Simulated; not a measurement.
# NiErSi, r2SCAN: a self-consistent calculation at fixed positions

Program: an electronic-structure code (development build), plane waves with its own PAW datasets. The cell is a crystal's, with a point defect. It was generated, and needn't be a real material.

## Input

Lengths are in Å, energies in eV and positions fractional. Keys for the starting density, mixing and convergence are left out.

```yaml
crystal:
  lattice:
    - [0.020126, 3.010487, 2.921692]
    - [2.952038, 0.040562, 2.901256]
    - [2.926542, 2.964556, 0.066058]
  atoms:
    - { symbol: Ni, position: [0.488348, 0.506735, 0.504575] }
    - { symbol: Er, position: [0.238567, 0.262421, 0.263353] }
    - { symbol: Si, position: [0.016796, 0.979875, 0.985303] }
kpoints:
  mp_grid: { grid: [5, 5, 5], shift: [0.5, 0.0, 0.0] }
magnetization:
  spin_polarized: false
scf:
  occupations: { method: fermi_dirac }
  lower_state_search: standard
hamiltonian:
  pseudopotentials: { kind: paw }
  xc: r2scan
basis:
  ecutwfc: 500
```

## Result

- Free energy: -18578.8634 eV per cell, -6192.9545 eV per atom (its zero depends on the PAW datasets)
- Energy extrapolated to zero smearing: -18578.6987 eV per cell
- Valence electrons: 44
- k-points at the start of the run: 63
- Spin: not polarised

Electrons near each atom are the smooth valence density's integral over a sphere (radii in Å: Ni 1.38, Er 1.40, Si 1.40). The spheres may overlap, only waves up to 11 Å⁻¹ are summed, and the values aren't ionic charges.

| Atom | Electrons |
|---|---|
| Ni 1 | 17.75 |
| Er 2 | 20.70 |
| Si 3 | 3.57 |

Long-wave Fourier components of the smooth valence density, as its integral over the cell times exp(-iG·r), in electrons:

| h k l | d, Å | Re | Im |
|---|---|---|---|
| 1 1 1 | 3.426 | -11.5 | 15.8 |
| 1 0 0 | 3.394 | -11.8 | -16.8 |
| 0 1 0 | 3.363 | -14.1 | -14.7 |
| 0 0 1 | 3.323 | -14.2 | -14.8 |
| 1 0 1 | 2.966 | 0.13 | 0.77 |
| 0 1 1 | 2.929 | 0.27 | 1.59 |
| 1 1 0 | 2.877 | 0.13 | 0.52 |
| 2 1 1 | 2.096 | 21.7 | 0.63 |
| 1 -1 0 | 2.086 | 21.4 | 2.82 |
| 1 1 2 | 2.082 | 21.4 | -2.11 |
| 1 2 1 | 2.069 | 21.3 | -2.18 |
| 1 0 -1 | 2.037 | 20.9 | 2.68 |
| 0 1 -1 | 2.035 | 21.0 | -0.09 |
| 2 1 2 | 1.798 | -10.6 | -9.23 |

This state isn't known to be the ground state.
